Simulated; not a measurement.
# Hg3Sc4, a composed functional: a self-consistent calculation at fixed positions

Program: an electronic-structure code (development build), plane waves with its own PAW datasets. The cell is a crystal's, with a point defect. It was generated, and needn't be a real material.

## Input

Lengths are in Å, energies in eV and positions fractional. Keys for the starting density, mixing and convergence are left out.

```yaml
crystal:
  lattice:
    - [3.592194, 0.011704, -3.567973]
    - [0.036722, 7.19614, 0.013314]
    - [3.522592, 0.025018, 3.498371]
  atoms:
    - { symbol: Hg, position: [0.98928, 0.978481, 0.975202] }
    - { symbol: Hg, position: [0.055666, 0.465525, 0.025288] }
    - { symbol: Hg, position: [0.571142, 0.49806, 0.626687] }
    - { symbol: Sc, position: [0.02763, 0.246411, 0.477643] }
    - { symbol: Sc, position: [0.940076, 0.751449, 0.578695] }
    - { symbol: Sc, position: [0.544698, 0.2142, 0.954137] }
    - { symbol: Sc, position: [0.529728, 0.782605, 0.935153] }
kpoints:
  mp_grid: { grid: [4, 3, 4], shift: [0.5, 0.5, 0.5] }
magnetization:
  spin_polarized: false
scf:
  occupations: { method: cold, width: 0.1596 }
  lower_state_search: "off"
hamiltonian:
  pseudopotentials: { kind: paw }
  xc: { exchange: { b88: 0.84, rpbe: 0.16 }, correlation: lyp }
basis:
  ecutwfc: 420
```

## Result

- Free energy: -50075.3661 eV per cell, -7153.6237 eV per atom (its zero depends on the PAW datasets)
- Energy extrapolated to zero smearing: -50075.3651 eV per cell
- Valence electrons: 104
- k-points at the start of the run: 24
- Spin: not polarised

Electrons near each atom are the smooth valence density's integral over a sphere (radii in Å: Hg 1.40, Sc 1.40). The spheres may overlap, only waves up to 11 Å⁻¹ are summed, and the values aren't ionic charges.

| Atom | Electrons |
|---|---|
| Hg 1 | 18.85 |
| Hg 2 | 18.70 |
| Hg 3 | 18.87 |
| Sc 4 | 9.40 |
| Sc 5 | 9.61 |
| Sc 6 | 9.50 |
| Sc 7 | 9.61 |

Long-wave Fourier components of the smooth valence density, as its integral over the cell times exp(-iG·r), in electrons:

| h k l | d, Å | Re | Im |
|---|---|---|---|
| 0 1 0 | 7.196 | -13.5 | -1.62 |
| 1 0 0 | 5.063 | 17.1 | 8.43 |
| 0 0 1 | 4.964 | 21.3 | 20.7 |
| 1 1 0 | 4.150 | 7.21 | -1.17 |
| 1 -1 0 | 4.132 | 16.8 | 1.83 |
| 0 1 1 | 4.105 | 7.43 | -5.57 |
| 0 1 -1 | 4.067 | 20.3 | 4.54 |
| 0 2 0 | 3.598 | 13.5 | 9.79 |
| 1 0 1 | 3.557 | 2.44 | -17.9 |
| 1 0 -1 | 3.533 | 18.1 | 5.53 |
| 1 1 1 | 3.202 | -6.86 | 20.7 |
| 1 -1 -1 | 3.176 | -21.1 | -2.68 |
| 1 -1 1 | 3.175 | -4.50 | 22.0 |
| 1 1 -1 | 3.166 | -7.84 | -0.68 |

This state isn't known to be the ground state.
